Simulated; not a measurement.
# NaF6P, r2SCAN: a self-consistent calculation at fixed positions

Program: an electronic-structure code (development build), plane waves with its own PAW datasets. The cell is strained, with displaced atoms. It was generated, and needn't be a real material.

## Input

Lengths are in Å, energies in eV and positions fractional. Keys for the starting density, mixing and convergence are left out.

```yaml
crystal:
  lattice:
    - [-0.025748, 3.660578, 3.797946]
    - [3.80624, -0.059448, 3.831646]
    - [3.800605, 3.688643, -0.053813]
  atoms:
    - { symbol: Na, position: [0.486139, 0.51589, 0.500429] }
    - { symbol: F, position: [0.812208, 0.201587, 0.190216] }
    - { symbol: F, position: [0.209389, 0.781077, 0.20047] }
    - { symbol: F, position: [0.2015, 0.799002, 0.797581] }
    - { symbol: F, position: [0.806144, 0.192454, 0.796421] }
    - { symbol: F, position: [0.202602, 0.210135, 0.795714] }
    - { symbol: F, position: [0.795515, 0.786225, 0.199659] }
    - { symbol: P, position: [0.989135, 0.99448, 0.003533] }
kpoints:
  mp_grid: { grid: [4, 4, 4], shift: [0.5, 0.5, 0.0] }
magnetization:
  spin_polarized: false
scf:
  occupations: { method: gaussian, width: 0.1799 }
  lower_state_search: "off"
hamiltonian:
  pseudopotentials: { kind: paw }
  xc: r2scan
basis:
  ecutwfc: 500
```

## Result

- Free energy: -7111.2460 eV per cell, -888.9058 eV per atom (its zero depends on the PAW datasets)
- Energy extrapolated to zero smearing: -7111.2460 eV per cell
- Valence electrons: 56
- k-points at the start of the run: 32
- Spin: not polarised

Electrons near each atom are the smooth valence density's integral over a sphere (radii in Å: Na 1.40, F 0.96, P 1.39). The spheres may overlap, only waves up to 11 Å⁻¹ are summed, and the values aren't ionic charges.

| Atom | Electrons |
|---|---|
| Na 1 | 8.41 |
| F 2 | 6.97 |
| F 3 | 6.95 |
| F 4 | 6.97 |
| F 5 | 7.03 |
| F 6 | 6.89 |
| F 7 | 6.94 |
| P 8 | 13.87 |

Long-wave Fourier components of the smooth valence density, as its integral over the cell times exp(-iG·r), in electrons:

| h k l | d, Å | Re | Im |
|---|---|---|---|
| 0 1 0 | 4.410 | 5.36 | 1.14 |
| 0 0 1 | 4.401 | 6.74 | 0.26 |
| 1 0 0 | 4.357 | 6.75 | -0.93 |
| 1 1 1 | 4.318 | 5.58 | 0.49 |
| 1 1 0 | 3.841 | 23.1 | -0.18 |
| 0 1 1 | 3.816 | 23.8 | 0.37 |
| 1 0 1 | 3.704 | 23.3 | 1.28 |
| 1 0 -1 | 2.715 | 1.19 | 0.80 |
| 1 2 1 | 2.700 | -0.12 | 0.36 |
| 0 1 -1 | 2.697 | 0.22 | -1.59 |
| 1 -1 0 | 2.669 | 0.87 | 2.64 |
| 1 1 2 | 2.647 | 1.02 | -0.28 |
| 2 1 1 | 2.636 | 0.38 | -0.17 |
| 1 1 -1 | 2.324 | -6.13 | -0.09 |

This state isn't known to be the ground state.
